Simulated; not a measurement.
# Lu2Si4C4, PBE: a self-consistent calculation at fixed positions

Program: an electronic-structure code (development build), plane waves with its own PAW datasets. The cell is a known structure type with other elements put in, then strained and with its atoms displaced. It was generated, and needn't be a real material.

## Input

Lengths are in Å, energies in eV and positions fractional. Keys for the starting density, mixing and convergence are left out.

```yaml
crystal:
  lattice:
    - [6.095557, -0.044074, -0.053478]
    - [-0.044074, 5.904086, 0.015823]
    - [-0.034643, 0.01025, 3.810511]
  atoms:
    - { symbol: Lu, position: [0.996692, 0.99595, 0.994034] }
    - { symbol: Lu, position: [0.467604, 0.475909, 0.013292] }
    - { symbol: Si, position: [0.366008, 0.873089, 0.492906] }
    - { symbol: Si, position: [0.15334, 0.33545, 0.465912] }
    - { symbol: Si, position: [0.612248, 0.136096, 0.499975] }
    - { symbol: Si, position: [0.852234, 0.60823, 0.523324] }
    - { symbol: C, position: [0.176746, 0.660565, 0.47228] }
    - { symbol: C, position: [0.331401, 0.143263, 0.564594] }
    - { symbol: C, position: [0.822534, 0.347044, 0.493162] }
    - { symbol: C, position: [0.685085, 0.848097, 0.481421] }
kpoints:
  mp_grid: { grid: [3, 3, 5], shift: [0.0, 0.0, 0.5] }
magnetization:
  spin_polarized: false
scf:
  occupations: { method: fermi_dirac }
  lower_state_search: "off"
hamiltonian:
  pseudopotentials: { kind: paw }
  xc: pbe
basis:
  ecutwfc: 420
```

## Result

- Free energy: -33004.3144 eV per cell, -3300.4314 eV per atom (its zero depends on the PAW datasets)
- Energy extrapolated to zero smearing: -33004.2516 eV per cell
- Valence electrons: 82
- k-points at the start of the run: 23
- Spin: not polarised

Electrons near each atom are the smooth valence density's integral over a sphere (radii in Å: Lu 1.40, Si 1.40, C 1.06). The spheres may overlap, only waves up to 11 Å⁻¹ are summed, and the values aren't ionic charges.

| Atom | Electrons |
|---|---|
| Lu 1 | 22.86 |
| Lu 2 | 22.95 |
| Si 3 | 5.17 |
| Si 4 | 4.70 |
| Si 5 | 5.11 |
| Si 6 | 4.99 |
| C 7 | 4.05 |
| C 8 | 4.56 |
| C 9 | 4.29 |
| C 10 | 4.12 |

Long-wave Fourier components of the smooth valence density, as its integral over the cell times exp(-iG·r), in electrons:

| h k l | d, Å | Re | Im |
|---|---|---|---|
| 1 0 0 | 6.094 | -0.31 | -4.24 |
| 0 1 0 | 5.904 | 0.75 | -3.40 |
| 1 -1 0 | 4.272 | 33.7 | -0.03 |
| 1 1 0 | 4.210 | 31.9 | 7.36 |
| 0 0 1 | 3.810 | 20.2 | -0.95 |
| 1 0 -1 | 3.257 | 0.67 | -4.96 |
| 0 1 1 | 3.209 | 0.65 | 0.72 |
| 1 0 1 | 3.205 | 0.78 | -1.98 |
| 0 1 -1 | 3.194 | -0.72 | -5.02 |
| 2 0 0 | 3.047 | 26.4 | 7.95 |
| 0 2 0 | 2.952 | 29.6 | 5.94 |
| 1 -1 -1 | 2.866 | 35.6 | 1.45 |
| 1 1 -1 | 2.837 | 34.8 | 8.28 |
| 1 -1 1 | 2.821 | 38.3 | 1.15 |

This state isn't known to be the ground state.
